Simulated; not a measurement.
# Ga8Si2, PBEsol with spin-orbit coupling: a self-consistent calculation at fixed positions

Program: an electronic-structure code (development build), plane waves with its own PAW datasets. The cell is a known structure type with other elements put in, at an estimated volume. It was generated, and needn't be a real material.

## Input

Lengths are in Å, energies in eV and positions fractional. Keys for the starting density, mixing and convergence are left out.

```yaml
crystal:
  lattice:
    - [0.0, 6.137966, 0.0]
    - [4.274132, 0.0, 0.0]
    - [2.137066, 3.068983, -6.671256]
  atoms:
    - { symbol: Ga, position: [0.144, 0.894, 0.212] }
    - { symbol: Ga, position: [0.856, 0.106, 0.788] }
    - { symbol: Ga, position: [0.272, 0.3, 0.4] }
    - { symbol: Ga, position: [0.828, 0.3, 0.4] }
    - { symbol: Ga, position: [0.728, 0.7, 0.6] }
    - { symbol: Ga, position: [0.172, 0.7, 0.6] }
    - { symbol: Si, position: [0.364, 0.114, 0.772] }
    - { symbol: Si, position: [0.636, 0.886, 0.228] }
    - { symbol: Ga, position: [0.5, 0.5, 0.0] }
    - { symbol: Ga, position: [0.0, 0.5, 0.0] }
kpoints:
  mp_grid: { grid: [3, 5, 3], shift: [0.0, 0.0, 0.5] }
magnetization:
  noncollinear: true
  spin_orbit: true
scf:
  occupations: { method: fermi_dirac, width: 0.0104 }
hamiltonian:
  pseudopotentials: { kind: paw_fr }
  xc: pbesol
basis:
  ecutwfc: 420
```

## Result

- Free energy: -31186.9782 eV per cell, -3118.6978 eV per atom (its zero depends on the PAW datasets)
- Energy extrapolated to zero smearing: -31186.9757 eV per cell
- Valence electrons: 112
- k-points at the start of the run: 16
- Spin: spinor wavefunctions, with every site's spin moment under 0.01 μB

Electrons near each atom are the smooth valence density's integral over a sphere (radii in Å: Ga 1.40, Si 1.40). The spheres may overlap, only waves up to 11 Å⁻¹ are summed, and the values aren't ionic charges.

| Atom | Electrons |
|---|---|
| Ga 1 | 11.92 |
| Ga 2 | 11.92 |
| Ga 3 | 12.14 |
| Ga 4 | 12.14 |
| Ga 5 | 12.14 |
| Ga 6 | 12.14 |
| Si 7 | 2.91 |
| Si 8 | 2.91 |
| Ga 9 | 11.91 |
| Ga 10 | 11.91 |

Long-wave Fourier components of the smooth valence density, as its integral over the cell times exp(-iG·r), in electrons:

| h k l | d, Å | Re | Im |
|---|---|---|---|
| 0 0 1 | 6.671 | -8.22 | 0.00 |
| 1 0 0 | 5.576 | 18.2 | 0.00 |
| 1 0 1 | 5.576 | -18.2 | 0.00 |
| 0 1 0 | 4.070 | -14.4 | 0.00 |
| 0 1 1 | 4.070 | -14.4 | 0.00 |
| 1 0 2 | 3.601 | -11.3 | 0.00 |
| 1 0 -1 | 3.601 | 11.3 | 0.00 |
| 0 0 2 | 3.336 | 11.4 | 0.00 |
| 1 1 0 | 3.105 | 11.9 | 0.00 |
| 1 1 2 | 3.105 | -11.9 | 0.00 |
| 1 -1 1 | 3.105 | -11.9 | 0.00 |
| 1 -1 -1 | 3.105 | 11.9 | 0.00 |
| 0 1 2 | 3.082 | 2.60 | 0.00 |
| 0 1 -1 | 3.082 | 2.60 | 0.00 |

This state isn't known to be the ground state.
